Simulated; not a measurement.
# Al3Y3Ge2Ni, a composed functional: a self-consistent calculation at fixed positions

Program: an electronic-structure code (development build), plane waves with its own PAW datasets. The cell is a slab in vacuum. It was generated, and needn't be a real material.

## Input

Lengths are in Å, energies in eV and positions fractional. Keys for the starting density, mixing and convergence are left out.

```yaml
crystal:
  lattice:
    - [7.070265, 0.0, 0.0]
    - [0.024506, -4.234756, 0.0]
    - [0.0, 0.0, 16.177133]
  atoms:
    - { symbol: Al, position: [0.239321, 0.500981, 0.048507] }
    - { symbol: Al, position: [0.771496, 0.502637, 0.390617] }
    - { symbol: Al, position: [0.010394, 0.474746, 0.162795] }
    - { symbol: "Y", position: [0.612634, 0.024829, 0.051207] }
    - { symbol: "Y", position: [0.39611, 0.999488, 0.21472] }
    - { symbol: "Y", position: [0.024537, 0.011708, 0.308695] }
    - { symbol: Ge, position: [0.320795, 0.475036, 0.349551] }
    - { symbol: Ge, position: [0.665937, 0.497584, 0.186838] }
    - { symbol: Ni, position: [0.004851, 0.015634, 0.049786], spin: 2.0 }
kpoints:
  mp_grid: { grid: [3, 4, 1], shift: [0.5, 0.0, 0.0] }
magnetization:
  spin_polarized: true
scf:
  occupations: { method: gaussian, width: 0.0453 }
hamiltonian:
  pseudopotentials: { kind: paw }
  xc: { exchange: r2scan, correlation: pbe }
basis:
  ecutwfc: 500
```

## Result

- Free energy: -27643.7683 eV per cell, -3071.5298 eV per atom (its zero depends on the PAW datasets)
- Energy extrapolated to zero smearing: -27643.7666 eV per cell
- Valence electrons: 88
- k-points at the start of the run: 7
- Spin: collinear
- Total spin moment of the cell: about 0.0 μB

Electrons near each atom are the smooth valence density's integral over a sphere (radii in Å: Al 1.40, Y 1.40, Ge 1.40, Ni 1.38). The spheres may overlap, only waves up to 11 Å⁻¹ are summed, and the values aren't ionic charges. The spin moments are the program's own, from other spheres that don't overlap.

| Atom | Electrons | Spin moment, μB |
|---|---|---|
| Al 1 | 1.89 | 0.01 |
| Al 2 | 1.62 | 0.02 |
| Al 3 | 2.07 | 0.00 |
| Y 4 | 8.77 | 0.03 |
| Y 5 | 8.87 | 0.01 |
| Y 6 | 8.85 | 0.01 |
| Ge 7 | 12.71 | -0.04 |
| Ge 8 | 13.01 | 0.00 |
| Ni 9 | 17.28 | -0.07 |

Long-wave Fourier components of the smooth valence density, as its integral over the cell times exp(-iG·r), in electrons:

| h k l | d, Å | Re | Im |
|---|---|---|---|
| 0 0 1 | 16.177 | 24.7 | -58.1 |
| 0 0 2 | 8.089 | -6.27 | -11.7 |
| 1 0 0 | 7.070 | 2.47 | -2.45 |
| 1 0 1 | 6.478 | 3.21 | 15.7 |
| 1 0 -1 | 6.478 | 10.3 | 7.51 |
| 0 0 3 | 5.392 | 17.1 | -12.2 |
| 1 0 2 | 5.323 | 30.5 | 4.75 |
| 1 0 -2 | 5.323 | -3.40 | 3.67 |
| 1 0 3 | 4.288 | 16.5 | -25.4 |
| 1 0 -3 | 4.288 | 14.8 | -4.96 |
| 0 1 0 | 4.235 | 10.3 | -5.31 |
| 0 1 1 | 4.097 | 18.1 | -0.12 |
| 0 1 -1 | 4.097 | 24.2 | -2.78 |
| 0 0 4 | 4.044 | 0.96 | -18.1 |

This state isn't known to be the ground state.
